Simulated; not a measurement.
# BiSm, a composed functional: a self-consistent calculation at fixed positions

Program: an electronic-structure code (development build), plane waves with its own PAW datasets. The cell is a known structure type with other elements put in, at an estimated volume. It was generated, and needn't be a real material.

## Input

Lengths are in Å, energies in eV and positions fractional. Keys for the starting density, mixing and convergence are left out.

```yaml
crystal:
  lattice:
    - [4.334364, 0.0, 0.0]
    - [0.0, 4.334364, 0.0]
    - [0.0, 0.0, 4.334364]
  atoms:
    - { symbol: Bi, position: [0.0, 0.0, 0.0] }
    - { symbol: Sm, position: [0.5, 0.5, 0.5] }
kpoints:
  mp_grid: { grid: [4, 4, 4], shift: [0.0, 0.0, 0.0] }
magnetization:
  spin_polarized: false
scf:
  occupations: { method: fermi_dirac }
  lower_state_search: "off"
hamiltonian:
  pseudopotentials: { kind: paw }
  xc: { exchange: b88, correlation: pbe }
basis:
  ecutwfc: 420
```

## Result

- Free energy: -20710.0908 eV per cell, -10355.0454 eV per atom (its zero depends on the PAW datasets)
- Energy extrapolated to zero smearing: -20709.6626 eV per cell
- Valence electrons: 31
- k-points at the start of the run: 10
- Spin: not polarised

Electrons near each atom are the smooth valence density's integral over a sphere (radii in Å: Bi 1.40, Sm 1.40). The spheres may overlap, only waves up to 11 Å⁻¹ are summed, and the values aren't ionic charges.

| Atom | Electrons |
|---|---|
| Bi 1 | 12.81 |
| Sm 2 | 13.57 |

Long-wave Fourier components of the smooth valence density, as its integral over the cell times exp(-iG·r), in electrons:

| h k l | d, Å | Re | Im |
|---|---|---|---|
| 0 0 1 | 4.334 | -0.54 | 0.00 |
| 0 1 0 | 4.334 | -0.54 | 0.00 |
| 1 0 0 | 4.334 | -0.54 | 0.00 |
| 0 1 1 | 3.065 | 16.9 | 0.00 |
| 0 1 -1 | 3.065 | 16.9 | 0.00 |
| 1 0 1 | 3.065 | 16.9 | 0.00 |
| 1 0 -1 | 3.065 | 16.9 | 0.00 |
| 1 1 0 | 3.065 | 16.9 | 0.00 |
| 1 -1 0 | 3.065 | 16.9 | 0.00 |
| 1 1 1 | 2.502 | -1.07 | 0.00 |
| 1 1 -1 | 2.502 | -1.07 | 0.00 |
| 1 -1 1 | 2.502 | -1.07 | 0.00 |
| 1 -1 -1 | 2.502 | -1.07 | 0.00 |
| 0 0 2 | 2.167 | 10.9 | 0.00 |

This state isn't known to be the ground state.
